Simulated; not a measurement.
# CaMg2As2, r2SCAN: a self-consistent calculation at fixed positions

Program: an electronic-structure code (development build), plane waves with its own PAW datasets. The cell matches entry 7221199 of the Crystallography Open Database, at 1.029 times its volume per atom.

## Input

Lengths are in Å, energies in eV and positions fractional. Keys for the starting density, mixing and convergence are left out.

```yaml
crystal:
  lattice:
    - [2.191048, 3.795006, 0.0]
    - [-2.191048, 3.795006, 0.0]
    - [0.0, 0.0, 7.199157]
  atoms:
    - { symbol: Ca, position: [0.0, 0.0, 0.0] }
    - { symbol: Mg, position: [0.3333, 0.3334, 0.6342] }
    - { symbol: Mg, position: [0.6667, 0.6666, 0.3658] }
    - { symbol: As, position: [0.3333, 0.3334, 0.2507] }
    - { symbol: As, position: [0.6667, 0.6666, 0.7493] }
kpoints:
  mp_grid: { grid: [5, 5, 3], shift: [0.0, 0.0, 0.5] }
magnetization:
  spin_polarized: false
scf:
  occupations: { method: fermi_dirac, width: 0.1305 }
  lower_state_search: "off"
hamiltonian:
  pseudopotentials: { kind: paw }
  xc: r2scan
basis:
  ecutwfc: 500
```

## Result

- Free energy: -15409.3071 eV per cell, -3081.8614 eV per atom (its zero depends on the PAW datasets)
- Energy extrapolated to zero smearing: -15409.3069 eV per cell
- Valence electrons: 60
- k-points at the start of the run: 24
- Spin: not polarised

Electrons near each atom are the smooth valence density's integral over a sphere (radii in Å: Ca 1.40, Mg 1.40, As 1.40). The spheres may overlap, only waves up to 11 Å⁻¹ are summed, and the values aren't ionic charges.

| Atom | Electrons |
|---|---|
| Ca 1 | 8.36 |
| Mg 2 | 8.96 |
| Mg 3 | 8.96 |
| As 4 | 14.25 |
| As 5 | 14.25 |

Long-wave Fourier components of the smooth valence density, as its integral over the cell times exp(-iG·r), in electrons:

| h k l | d, Å | Re | Im |
|---|---|---|---|
| 0 0 1 | 7.199 | -3.61 | 0.00 |
| 0 1 0 | 3.795 | -12.8 | 0.00 |
| 1 1 0 | 3.795 | -12.8 | 0.00 |
| 1 0 0 | 3.795 | -12.8 | 0.00 |
| 0 0 2 | 3.600 | -18.1 | 0.00 |
| 0 1 1 | 3.357 | 1.74 | 0.00 |
| 0 1 -1 | 3.357 | 20.4 | 0.00 |
| 1 1 1 | 3.357 | 20.4 | 0.00 |
| 1 1 -1 | 3.357 | 1.73 | 0.00 |
| 1 0 1 | 3.357 | 1.73 | 0.00 |
| 1 0 -1 | 3.357 | 20.4 | 0.00 |
| 0 1 2 | 2.612 | 3.54 | 0.00 |
| 0 1 -2 | 2.612 | 26.1 | 0.00 |
| 1 1 2 | 2.612 | 26.1 | 0.00 |

This state isn't known to be the ground state.
